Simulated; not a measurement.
# Cu4CdHo, a composed functional: a self-consistent calculation at fixed positions

Program: an electronic-structure code (development build), plane waves with its own PAW datasets. The cell is disordered. It was generated, and needn't be a real material.

## Input

Lengths are in Å, energies in eV and positions fractional. Keys for the starting density, mixing and convergence are left out.

```yaml
crystal:
  lattice:
    - [5.2907, 0.239877, 0.022127]
    - [0.328368, 4.134304, -0.472799]
    - [-0.338521, 0.713266, 4.895943]
  atoms:
    - { symbol: Cu, position: [0.351688, 0.900675, 0.048815] }
    - { symbol: Cu, position: [0.08286, 0.434248, 0.994403] }
    - { symbol: Cu, position: [0.747601, 0.672978, 0.6512] }
    - { symbol: Cu, position: [0.59781, 0.364164, 0.026509] }
    - { symbol: Cd, position: [0.935477, 0.972124, 0.27943] }
    - { symbol: Ho, position: [0.342103, 0.308423, 0.512457] }
kpoints:
  mp_grid: { grid: [4, 4, 4], shift: [0.0, 0.5, 0.5] }
magnetization:
  spin_polarized: false
scf:
  occupations: { method: fermi_dirac }
  lower_state_search: "off"
hamiltonian:
  pseudopotentials: { kind: paw }
  xc: { exchange: { rpbe: 0.86, b88: 0.14 }, correlation: vwn5 }
basis:
  ecutwfc: 420
```

## Result

- Free energy: -46380.9950 eV per cell, -7730.1658 eV per atom (its zero depends on the PAW datasets)
- Energy extrapolated to zero smearing: -46380.6532 eV per cell
- Valence electrons: 117
- k-points at the start of the run: 32
- Spin: not polarised

Electrons near each atom are the smooth valence density's integral over a sphere (radii in Å: Cu 1.40, Cd 1.40, Ho 1.40). The spheres may overlap, only waves up to 11 Å⁻¹ are summed, and the values aren't ionic charges.

| Atom | Electrons |
|---|---|
| Cu 1 | 18.65 |
| Cu 2 | 18.69 |
| Cu 3 | 18.48 |
| Cu 4 | 18.68 |
| Cd 5 | 19.03 |
| Ho 6 | 18.98 |

Long-wave Fourier components of the smooth valence density, as its integral over the cell times exp(-iG·r), in electrons:

| h k l | d, Å | Re | Im |
|---|---|---|---|
| 1 0 0 | 5.246 | -3.48 | -3.22 |
| 0 0 1 | 4.948 | 19.8 | -8.88 |
| 0 1 0 | 4.140 | -10.2 | -7.24 |
| 1 0 -1 | 3.715 | 5.98 | 0.61 |
| 1 0 1 | 3.495 | -10.1 | -17.3 |
| 1 1 0 | 3.467 | -10.6 | 2.56 |
| 0 1 1 | 3.228 | -11.7 | -26.2 |
| 0 1 -1 | 3.126 | 1.15 | 18.1 |
| 1 -1 0 | 3.069 | 18.7 | -13.7 |
| 1 1 -1 | 2.857 | 4.33 | 7.47 |
| 1 1 1 | 2.822 | 20.0 | -40.6 |
| 1 -1 -1 | 2.681 | -45.1 | -3.28 |
| 2 0 0 | 2.623 | -2.72 | 8.18 |
| 1 -1 1 | 2.541 | -35.7 | 2.00 |

This state isn't known to be the ground state.
